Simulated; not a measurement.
# Ir2Sn8Li2, r2SCAN: a self-consistent calculation at fixed positions

Program: an electronic-structure code (development build), plane waves with its own PAW datasets. The cell matches entry 1536693 of the Crystallography Open Database, at 1.033 times its volume per atom.

## Input

Lengths are in Å, energies in eV and positions fractional. Keys for the starting density, mixing and convergence are left out.

```yaml
crystal:
  lattice:
    - [0.0, 6.645529, 0.0]
    - [6.645529, 0.0, 0.0]
    - [3.322764, 3.322764, -5.714018]
  atoms:
    - { symbol: Ir, position: [0.25, 0.25, 0.5] }
    - { symbol: Ir, position: [0.75, 0.75, 0.5] }
    - { symbol: Sn, position: [0.70742, 0.5237, 0.26888] }
    - { symbol: Sn, position: [0.5237, 0.0237, 0.26888] }
    - { symbol: Sn, position: [0.0237, 0.20742, 0.26888] }
    - { symbol: Sn, position: [0.20742, 0.70742, 0.26888] }
    - { symbol: Sn, position: [0.79258, 0.29258, 0.73112] }
    - { symbol: Sn, position: [0.9763, 0.79258, 0.73112] }
    - { symbol: Sn, position: [0.4763, 0.9763, 0.73112] }
    - { symbol: Sn, position: [0.29258, 0.4763, 0.73112] }
    - { symbol: Li, position: [0.0, 0.0, 0.0] }
    - { symbol: Li, position: [0.5, 0.5, 0.0] }
kpoints:
  mp_grid: { grid: [3, 3, 3], shift: [0.0, 0.0, 0.5] }
magnetization:
  spin_polarized: false
scf:
  occupations: { method: methfessel_paxton, width: 0.0727 }
  lower_state_search: "off"
hamiltonian:
  pseudopotentials: { kind: paw }
  xc: r2scan
basis:
  ecutwfc: 500
```

## Result

- Free energy: -72620.1478 eV per cell, -6051.6790 eV per atom (its zero depends on the PAW datasets)
- Energy extrapolated to zero smearing: -72620.1477 eV per cell
- Valence electrons: 152
- k-points at the start of the run: 6
- Spin: not polarised

Electrons near each atom are the smooth valence density's integral over a sphere (radii in Å: Ir 1.40, Sn 1.40, Li 1.40). The spheres may overlap, only waves up to 11 Å⁻¹ are summed, and the values aren't ionic charges.

| Atom | Electrons |
|---|---|
| Ir 1 | 15.98 |
| Ir 2 | 15.98 |
| Sn 3 | 12.26 |
| Sn 4 | 12.26 |
| Sn 5 | 12.26 |
| Sn 6 | 12.26 |
| Sn 7 | 12.26 |
| Sn 8 | 12.26 |
| Sn 9 | 12.26 |
| Sn 10 | 12.26 |
| Li 11 | 2.80 |
| Li 12 | 2.80 |

Long-wave Fourier components of the smooth valence density, as its integral over the cell times exp(-iG·r), in electrons:

| h k l | d, Å | Re | Im |
|---|---|---|---|
| 0 0 1 | 5.714 | -35.3 | 0.00 |
| 1 1 1 | 4.699 | 5.88 | 0.00 |
| 1 -1 0 | 4.699 | 5.88 | 0.00 |
| 1 1 0 | 3.629 | -16.8 | 0.00 |
| 1 1 2 | 3.629 | -16.8 | 0.00 |
| 1 -1 1 | 3.629 | -16.8 | 0.00 |
| 1 -1 -1 | 3.629 | -16.8 | 0.00 |
| 0 2 1 | 3.323 | -2.59 | 0.00 |
| 2 0 1 | 3.323 | -2.59 | 0.00 |
| 1 2 1 | 2.876 | 32.0 | 0.00 |
| 1 2 2 | 2.876 | 32.0 | 0.00 |
| 1 -2 0 | 2.876 | -32.0 | 0.00 |
| 1 -2 -1 | 2.876 | -32.0 | 0.00 |
| 2 1 1 | 2.876 | -32.0 | 0.00 |

This state isn't known to be the ground state.
